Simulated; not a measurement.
# ZnBa2H, BLYP: a self-consistent calculation at fixed positions

Program: an electronic-structure code (development build), plane waves with its own PAW datasets. The cell is a known structure type with other elements put in, then strained and with its atoms displaced. It was generated, and needn't be a real material.

## Input

Lengths are in Å, energies in eV and positions fractional. Keys for the starting density, mixing and convergence are left out.

```yaml
crystal:
  lattice:
    - [4.163131, -0.038774, -0.016955]
    - [-2.115145, 3.548861, 0.005281]
    - [-0.006383, -2.359243, 6.950213]
  atoms:
    - { symbol: Zn, position: [0.51833, 0.006698, 0.498983] }
    - { symbol: Ba, position: [0.248559, 0.497538, 0.730004] }
    - { symbol: Ba, position: [0.759085, 0.516024, 0.281253] }
    - { symbol: H, position: [0.00513, 8.3e-05, 0.997882] }
kpoints:
  mp_grid: { grid: [5, 5, 3], shift: [0.5, 0.5, 0.5] }
magnetization:
  spin_polarized: false
scf:
  occupations: { method: methfessel_paxton, width: 0.2014 }
  lower_state_search: "off"
hamiltonian:
  pseudopotentials: { kind: paw }
  xc: blyp
basis:
  ecutwfc: 420
```

## Result

- Free energy: -15279.3041 eV per cell, -3819.8260 eV per atom (its zero depends on the PAW datasets)
- Energy extrapolated to zero smearing: -15279.3001 eV per cell
- Valence electrons: 33
- k-points at the start of the run: 38
- Spin: not polarised

Electrons near each atom are the smooth valence density's integral over a sphere (radii in Å: Zn 1.40, Ba 1.40, H 0.66). The spheres may overlap, only waves up to 11 Å⁻¹ are summed, and the values aren't ionic charges.

| Atom | Electrons |
|---|---|
| Zn 1 | 11.59 |
| Ba 2 | 7.49 |
| Ba 3 | 7.51 |
| H 4 | 0.61 |

Long-wave Fourier components of the smooth valence density, as its integral over the cell times exp(-iG·r), in electrons:

| h k l | d, Å | Re | Im |
|---|---|---|---|
| 0 0 1 | 6.948 | -12.7 | 0.03 |
| 1 -1 0 | 3.566 | -8.04 | 0.66 |
| 1 0 0 | 3.501 | -7.90 | 1.03 |
| 0 1 -1 | 3.481 | -7.33 | 0.43 |
| 0 0 2 | 3.474 | 1.79 | 0.73 |
| 1 -1 1 | 3.409 | 1.53 | -0.48 |
| 1 0 -1 | 3.374 | 1.59 | -1.23 |
| 0 1 0 | 3.341 | 1.68 | -0.03 |
| 1 -1 -1 | 2.979 | 15.8 | -0.36 |
| 1 0 1 | 2.926 | 15.5 | -1.31 |
| 0 1 -2 | 2.925 | 15.5 | -0.31 |
| 1 -1 2 | 2.723 | -5.61 | 0.39 |
| 1 0 -2 | 2.716 | -5.63 | 1.03 |
| 0 1 1 | 2.691 | -6.06 | 0.21 |

This state isn't known to be the ground state.
